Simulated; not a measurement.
# SnRuS4Ni2, PBEsol +U: a self-consistent calculation at fixed positions

Program: an electronic-structure code (development build), plane waves with its own PAW datasets. The cell is a known structure type with other elements put in, then strained and with its atoms displaced. It was generated, and needn't be a real material.

## Input

Lengths are in Å, energies in eV and positions fractional. Keys for the starting density, mixing and convergence are left out.

```yaml
crystal:
  lattice:
    - [0.037471, 5.413179, 0.058505]
    - [5.355829, 0.037471, -0.083146]
    - [2.779779, 2.666832, -5.500856]
  atoms:
    - { symbol: Sn, position: [0.515402, 0.510804, 0.997832] }
    - { symbol: Ru, position: [0.96528, 0.983113, 0.011776], spin: 2, spin_axis: [1.0, 0.0, 0.0] }
    - { symbol: S, position: [0.367248, 0.345797, 0.735683] }
    - { symbol: S, position: [0.616399, 0.094508, 0.285497] }
    - { symbol: S, position: [0.922345, 0.910672, 0.714768] }
    - { symbol: S, position: [0.127008, 0.626643, 0.277347] }
    - { symbol: Ni, position: [0.759196, 0.23422, 0.501638], spin: 2, spin_axis: [-0.5, 0.86602, 0.0] }
    - { symbol: Ni, position: [0.246936, 0.742001, 0.518257], spin: 2, spin_axis: [-0.49999, -0.86603, 0.0] }
kpoints:
  mp_grid: { grid: [4, 4, 4], shift: [0.5, 0.0, 0.0] }
magnetization:
  noncollinear: true
  spin_orbit: false
scf:
  occupations: { method: cold, width: 0.0232 }
hamiltonian:
  pseudopotentials: { kind: paw }
  xc: pbesol
  hubbard:
    projectors: all-electron-ortho-atomic
    sites: [{ species: Ru, l: d, u: 1.37, j: 0.93 }]
basis:
  ecutwfc: 420
```

## Result

- Free energy: -26916.6318 eV per cell, -3364.5790 eV per atom (its zero depends on the PAW datasets)
- Energy extrapolated to zero smearing: -26916.6320 eV per cell
- Valence electrons: 90
- k-points at the start of the run: 64
- Spin: spinor wavefunctions
- Total spin moment of the cell: about (0.3, 0.2, 0.0) μB

Electrons near each atom are the smooth valence density's integral over a sphere (radii in Å: Sn 1.40, Ru 1.40, S 1.32, Ni 1.38). The spheres may overlap, only waves up to 11 Å⁻¹ are summed, and the values aren't ionic charges. The spin moments are the program's own, under a smooth weight round each atom that overlaps its neighbours', so an atom can show some of a neighbour's spin and they needn't add up to the total.

| Atom | Electrons | Spin moment (x, y, z), μB |
|---|---|---|
| Sn 1 | 12.26 | 0.00, 0.00, 0.00 |
| Ru 2 | 15.14 | 0.33, 0.04, 0.00 |
| S 3 | 5.34 | 0.00, 0.01, 0.00 |
| S 4 | 5.49 | 0.01, 0.01, 0.00 |
| S 5 | 5.59 | 0.01, 0.01, 0.00 |
| S 6 | 5.38 | 0.01, 0.01, 0.00 |
| Ni 7 | 17.77 | -0.05, 0.05, 0.00 |
| Ni 8 | 17.88 | -0.07, 0.04, 0.00 |

Eigenvalues of the Hubbard occupation matrices (spin and orbital together):

- Ru 2 4d: 0.53 0.54 0.56 0.60 0.66 0.80 0.87 0.89 0.90 0.91

Long-wave Fourier components of the smooth valence density, as its integral over the cell times exp(-iG·r), in electrons:

| h k l | d, Å | Re | Im |
|---|---|---|---|
| 0 0 1 | 5.486 | -10.9 | 1.25 |
| 1 0 0 | 4.896 | 3.76 | 2.43 |
| 0 1 1 | 4.871 | 0.76 | 1.41 |
| 1 0 1 | 4.812 | 2.99 | 3.43 |
| 0 1 0 | 4.754 | 4.54 | 1.55 |
| 1 1 1 | 3.834 | -8.97 | 0.92 |
| 1 -1 0 | 3.779 | -8.77 | 3.56 |
| 1 -1 -1 | 3.167 | 45.3 | -10.4 |
| 1 1 2 | 3.152 | 45.2 | -12.0 |
| 1 1 0 | 3.132 | 45.5 | 13.9 |
| 0 1 2 | 3.064 | 4.52 | -0.18 |
| 1 0 -1 | 3.061 | -2.08 | 2.82 |
| 1 -1 1 | 3.059 | 46.2 | 6.33 |
| 1 0 2 | 3.000 | -0.49 | 1.59 |

This state isn't known to be the ground state.
